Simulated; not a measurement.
# Sr4Sn2S8, r2SCAN: a self-consistent calculation at fixed positions

Program: an electronic-structure code (development build), plane waves with its own PAW datasets. The cell is a slab in vacuum. It was generated, and needn't be a real material.

## Input

Lengths are in Å, energies in eV and positions fractional. Keys for the starting density, mixing and convergence are left out.

```yaml
crystal:
  lattice:
    - [6.215892, 0.0, 0.0]
    - [-0.190717, -9.833925, 0.0]
    - [0.0, 0.0, 22.17975356]
  atoms:
    - { symbol: Sr, position: [0.926595, 0.969178, 0.60674058] }
    - { symbol: Sr, position: [0.908255, 0.501824, 0.61676761] }
    - { symbol: Sr, position: [0.246624, 0.742359, 0.52646651] }
    - { symbol: Sr, position: [0.825876, 0.214504, 0.40924639] }
    - { symbol: Sn, position: [0.854059, 0.738503, 0.42337643] }
    - { symbol: Sn, position: [0.280411, 0.230061, 0.52895986] }
    - { symbol: S, position: [0.922073, 0.925941, 0.4687234] }
    - { symbol: S, position: [0.366452, 0.025234, 0.5651367] }
    - { symbol: S, position: [0.012421, 0.57699, 0.47390683] }
    - { symbol: S, position: [0.35742, 0.416463, 0.5960759] }
    - { symbol: S, position: [0.473408, 0.732403, 0.38323239] }
    - { symbol: S, position: [0.333182, 0.254414, 0.42817435] }
    - { symbol: S, position: [0.668985, 0.763353, 0.58063036] }
    - { symbol: S, position: [0.898554, 0.254623, 0.53774021] }
kpoints:
  mp_grid: { grid: [3, 2, 1], shift: [0.0, 0.5, 0.0] }
magnetization:
  spin_polarized: false
scf:
  occupations: { method: fermi_dirac }
  lower_state_search: "off"
hamiltonian:
  pseudopotentials: { kind: paw }
  xc: r2scan
efield:
  axis: 3
  dipole_correction: true
basis:
  ecutwfc: 500
```

## Result

- Free energy: -33556.8522 eV per cell, -2396.9180 eV per atom (its zero depends on the PAW datasets)
- Energy extrapolated to zero smearing: -33556.8490 eV per cell
- Valence electrons: 116
- k-points at the start of the run: 3
- Spin: not polarised

Electrons near each atom are the smooth valence density's integral over a sphere (radii in Å: Sr 1.40, Sn 1.40, S 1.32). The spheres may overlap, only waves up to 11 Å⁻¹ are summed, and the values aren't ionic charges.

| Atom | Electrons |
|---|---|
| Sr 1 | 8.06 |
| Sr 2 | 7.95 |
| Sr 3 | 8.15 |
| Sr 4 | 7.91 |
| Sn 5 | 12.58 |
| Sn 6 | 12.58 |
| S 7 | 5.54 |
| S 8 | 5.46 |
| S 9 | 5.57 |
| S 10 | 5.32 |
| S 11 | 5.10 |
| S 12 | 5.39 |
| S 13 | 5.33 |
| S 14 | 5.41 |

Long-wave Fourier components of the smooth valence density, as the integral over the cell of the density times exp(-iG·r), in electrons:

| h k l | d, Å | Re | Im |
|---|---|---|---|
| 0 0 1 | 22.180 | -102 | 6.30 |
| 0 0 2 | 11.090 | 64.9 | -9.53 |
| 0 1 0 | 9.834 | 2.30 | 3.81 |
| 0 1 1 | 8.990 | 1.09 | -3.17 |
| 0 1 -1 | 8.990 | -7.00 | -1.34 |
| 0 0 3 | 7.393 | -22.2 | 8.61 |
| 0 1 2 | 7.358 | -2.57 | -0.80 |
| 0 1 -2 | 7.358 | 11.0 | -1.93 |
| 1 0 0 | 6.215 | 18.4 | 0.68 |
| 1 0 1 | 5.984 | -11.4 | 4.11 |
| 1 0 -1 | 5.984 | -21.5 | -0.46 |
| 0 1 3 | 5.910 | 3.26 | 6.11 |
| 0 1 -3 | 5.910 | -12.6 | 3.50 |
| 0 0 4 | 5.545 | -10.5 | -5.10 |

This state isn't known to be the ground state.
